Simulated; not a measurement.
# K3Ag3As2O4Yb2H2, r2SCAN +U: a self-consistent calculation at fixed positions

Program: an electronic-structure code (development build), plane waves with its own PAW datasets. The cell is a stack of two films. It was generated, and needn't be a real material.

## Input

Lengths are in Å, energies in eV and positions fractional. Keys for the starting density, mixing and convergence are left out.

```yaml
crystal:
  lattice:
    - [5.613897, 0.012312, -0.028919]
    - [2.164483, -5.235596, 0.157255]
    - [-0.050847, -0.315173, 9.817901]
  atoms:
    - { symbol: K, position: [0.467053, 0.77847, 0.258612] }
    - { symbol: Ag, position: [0.296504, 0.61074, 0.602275] }
    - { symbol: Ag, position: [0.301276, 0.110535, 0.601692] }
    - { symbol: Ag, position: [0.801033, 0.606706, 0.602205] }
    - { symbol: K, position: [0.133647, 0.448899, 0.100696] }
    - { symbol: K, position: [0.794141, 0.115498, 0.406629] }
    - { symbol: As, position: [0.792136, 0.113831, 0.088174] }
    - { symbol: As, position: [0.142606, 0.44029, 0.419137] }
    - { symbol: O, position: [0.555098, 0.435005, 0.767288] }
    - { symbol: O, position: [0.06397, 0.290552, 0.761838] }
    - { symbol: Yb, position: [0.236736, 0.990452, 0.921314] }
    - { symbol: Yb, position: [0.825954, 0.622873, 0.876297] }
    - { symbol: O, position: [0.54773, 0.921117, 0.770121] }
    - { symbol: O, position: [0.071746, 0.809882, 0.7608] }
    - { symbol: H, position: [0.421753, 0.423105, 0.829409] }
    - { symbol: H, position: [0.637307, 0.198526, 0.965964] }
kpoints:
  mp_grid: { grid: [4, 4, 2], shift: [0.0, 0.5, 0.5] }
magnetization:
  spin_polarized: false
scf:
  occupations: { method: cold, width: 0.077 }
hamiltonian:
  pseudopotentials: { kind: paw }
  xc: r2scan
  hubbard: { projectors: atomic, sites: [{ species: Yb, l: f, u_eff: 4.8 }] }
basis:
  ecutwfc: 500
```

## Result

- Free energy: -67084.7112 eV per cell, -4192.7944 eV per atom (its zero depends on the PAW datasets)
- Energy extrapolated to zero smearing: -67084.7102 eV per cell
- Valence electrons: 188
- k-points at the start of the run: 16
- Spin: not polarised

Electrons near each atom are the smooth valence density's integral over a sphere (radii in Å: K 1.40, Ag 1.40, As 1.40, O 0.95, Yb 1.40, H 0.66). The spheres may overlap, only waves up to 11 Å⁻¹ are summed, and the values aren't ionic charges.

| Atom | Electrons |
|---|---|
| K 1 | 7.84 |
| Ag 2 | 18.33 |
| Ag 3 | 18.26 |
| Ag 4 | 18.08 |
| K 5 | 7.96 |
| K 6 | 7.88 |
| As 7 | 14.38 |
| As 8 | 14.27 |
| O 9 | 5.81 |
| O 10 | 5.67 |
| Yb 11 | 22.33 |
| Yb 12 | 22.48 |
| O 13 | 5.70 |
| O 14 | 5.58 |
| H 15 | 1.01 |
| H 16 | 0.75 |

Eigenvalues of the Hubbard occupation matrices (for one spin):

- Yb 11 4f: 0.93 0.98 0.99 0.99 1.00 1.00 1.00
- Yb 12 4f: 0.90 0.97 0.99 0.99 1.00 1.00 1.00

Long-wave Fourier components of the smooth valence density, as its integral over the cell times exp(-iG·r), in electrons:

| h k l | d, Å | Re | Im |
|---|---|---|---|
| 0 0 1 | 9.802 | -4.79 | 51.8 |
| 0 1 0 | 5.232 | -9.29 | 11.4 |
| 1 0 0 | 5.191 | 16.2 | -15.9 |
| 0 0 2 | 4.901 | 14.2 | -3.66 |
| 0 1 1 | 4.744 | 6.51 | -6.72 |
| 1 1 0 | 4.683 | -28.4 | -20.8 |
| 1 0 -1 | 4.653 | 0.80 | 16.7 |
| 1 0 1 | 4.524 | 16.7 | 18.2 |
| 0 1 -1 | 4.497 | 45.6 | 8.24 |
| 1 1 1 | 4.270 | 32.0 | -31.7 |
| 1 1 -1 | 4.183 | -13.6 | 4.58 |
| 0 1 2 | 3.697 | -2.50 | -5.24 |
| 1 0 -2 | 3.626 | 18.2 | -22.3 |
| 1 0 2 | 3.505 | 6.49 | 2.66 |

This state isn't known to be the ground state.
